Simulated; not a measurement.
# Gd2Sb2, PBE +U: a self-consistent calculation at fixed positions

Program: an electronic-structure code (development build), plane waves with its own PAW datasets. The cell matches entry 9008639 of the Crystallography Open Database, at 0.994 times its volume per atom.

## Input

Lengths are in Å, energies in eV and positions fractional. Keys for the starting density, mixing and convergence are left out.

```yaml
crystal:
  lattice:
    - [3.10198436, 6.20396872, 3.10198436]
    - [3.10198436, 0.0, 3.10198436]
    - [-3.10198436, 0.0, 3.10198436]
  atoms:
    - { symbol: Gd, position: [0.0, 0.0, 0.0], spin: 7.0 }
    - { symbol: Gd, position: [0.5, 0.0, 0.5], spin: -7.0 }
    - { symbol: Sb, position: [0.0, 0.5, 0.5], spin: 0.0 }
    - { symbol: Sb, position: [0.5, 0.5, 0.0], spin: 0.0 }
kpoints:
  mp_grid: { grid: [3, 5, 4], shift: [0.5, 0.5, 0.0] }
magnetization:
  spin_polarized: true
scf:
  occupations: { method: fermi_dirac }
hamiltonian:
  pseudopotentials: { kind: paw }
  xc: pbe
  hubbard:
    projectors: all-electron-ortho-atomic
    sites: [{ species: Gd, l: f, u_eff: 2.71 }]
basis:
  ecutwfc: 420
```

## Result

- Free energy: -31637.8326 eV per cell, -7909.4581 eV per atom (its zero depends on the PAW datasets)
- Energy extrapolated to zero smearing: -31637.8224 eV per cell
- Valence electrons: 66
- k-points at the start of the run: 24
- Spin: collinear
- Total spin moment of the cell: about 0.0 μB

Electrons near each atom are the smooth valence density's integral over a sphere (radii in Å: Gd 1.40, Sb 1.40). The spheres may overlap, only waves up to 11 Å⁻¹ are summed, and the values aren't ionic charges. The spin moments are the program's own, from other spheres that don't overlap.

| Atom | Electrons | Spin moment, μB |
|---|---|---|
| Gd 1 | 15.66 | 7.04 |
| Gd 2 | 15.66 | -7.04 |
| Sb 3 | 13.32 | -0.03 |
| Sb 4 | 13.32 | 0.03 |

Long-wave Fourier components of the smooth valence density, as its integral over the cell times exp(-iG·r), in electrons:

| h k l | d, Å | Re | Im |
|---|---|---|---|
| 1 0 -1 | 3.582 | 3.25 | 0.00 |
| 2 1 0 | 3.582 | 3.26 | 0.00 |
| 0 1 0 | 3.582 | 3.26 | 0.00 |
| 1 0 1 | 3.582 | 3.25 | 0.00 |
| 1 1 1 | 3.102 | 39.6 | 0.00 |
| 1 1 -1 | 3.102 | 39.6 | 0.00 |
| 2 0 0 | 3.102 | 39.5 | 0.00 |
| 0 0 2 | 2.193 | 27.8 | 0.00 |
| 1 -1 1 | 2.193 | 27.8 | 0.00 |
| 1 -1 -1 | 2.193 | 27.8 | 0.00 |
| 2 2 0 | 2.193 | 27.8 | 0.00 |
| 3 1 1 | 2.193 | 27.8 | 0.00 |
| 3 1 -1 | 2.193 | 27.8 | 0.00 |
| 0 1 2 | 1.871 | 1.08 | 0.00 |

This state isn't known to be the ground state.
